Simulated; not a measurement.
# TeRb2Cl6, PBE with spin-orbit coupling: a self-consistent calculation at fixed positions

Program: an electronic-structure code (development build), plane waves with its own PAW datasets. The cell is strained, with displaced atoms. It was generated, and needn't be a real material.

## Input

Lengths are in Å, energies in eV and positions fractional. Keys for the starting density, mixing and convergence are left out.

```yaml
crystal:
  lattice:
    - [0.042799, 4.899304, 4.916553]
    - [5.022177, 0.046219, 4.913133]
    - [5.148209, 5.021916, -0.079812]
  atoms:
    - { symbol: Te, position: [0.991024, 0.003242, 0.003214] }
    - { symbol: Rb, position: [0.250297, 0.238529, 0.2623] }
    - { symbol: Rb, position: [0.756707, 0.739488, 0.736163] }
    - { symbol: Cl, position: [0.752687, 0.247988, 0.25068] }
    - { symbol: Cl, position: [0.237797, 0.755308, 0.246609] }
    - { symbol: Cl, position: [0.237438, 0.747576, 0.755931] }
    - { symbol: Cl, position: [0.754031, 0.247825, 0.75521] }
    - { symbol: Cl, position: [0.247521, 0.242783, 0.758046] }
    - { symbol: Cl, position: [0.757416, 0.748298, 0.246036] }
kpoints:
  mp_grid: { grid: [3, 3, 3], shift: [0.0, 0.5, 0.5] }
magnetization:
  noncollinear: true
  spin_orbit: true
scf:
  occupations: { method: fermi_dirac }
hamiltonian:
  pseudopotentials: { kind: paw_fr }
  xc: pbe
basis:
  ecutwfc: 420
```

## Result

- Free energy: -20006.2283 eV per cell, -2222.9143 eV per atom (its zero depends on the PAW datasets)
- Energy extrapolated to zero smearing: -20006.2283 eV per cell
- Valence electrons: 76
- k-points at the start of the run: 14
- Spin: spinor wavefunctions, with every site's spin moment under 0.01 μB

Electrons near each atom are the smooth valence density's integral over a sphere (radii in Å: Te 1.40, Rb 1.40, Cl 1.28). The spheres may overlap, only waves up to 11 Å⁻¹ are summed, and the values aren't ionic charges.

| Atom | Electrons |
|---|---|
| Te 1 | 14.09 |
| Rb 2 | 7.44 |
| Rb 3 | 7.45 |
| Cl 4 | 6.22 |
| Cl 5 | 6.26 |
| Cl 6 | 6.21 |
| Cl 7 | 6.27 |
| Cl 8 | 6.24 |
| Cl 9 | 6.26 |

Long-wave Fourier components of the smooth valence density, as the integral over the cell of the density times exp(-iG·r), in electrons:

| h k l | d, Å | Re | Im |
|---|---|---|---|
| 0 0 1 | 5.881 | 13.1 | -0.26 |
| 1 1 1 | 5.757 | 14.4 | 0.24 |
| 1 0 0 | 5.692 | 15.0 | 0.71 |
| 0 1 0 | 5.689 | 13.7 | -0.24 |
| 0 1 1 | 5.061 | 10.7 | -1.41 |
| 1 1 0 | 4.954 | 10.6 | 0.37 |
| 1 0 1 | 4.935 | 10.6 | 0.26 |
| 1 1 2 | 3.594 | 11.8 | 0.35 |
| 1 0 -1 | 3.569 | 11.8 | 0.38 |
| 0 1 -1 | 3.523 | 11.7 | 0.62 |
| 1 2 1 | 3.512 | 11.6 | 0.59 |
| 1 -1 0 | 3.475 | 11.6 | -0.91 |
| 2 1 1 | 3.470 | 11.6 | 1.34 |
| 0 1 2 | 3.086 | 11.2 | -0.46 |

This state isn't known to be the ground state.
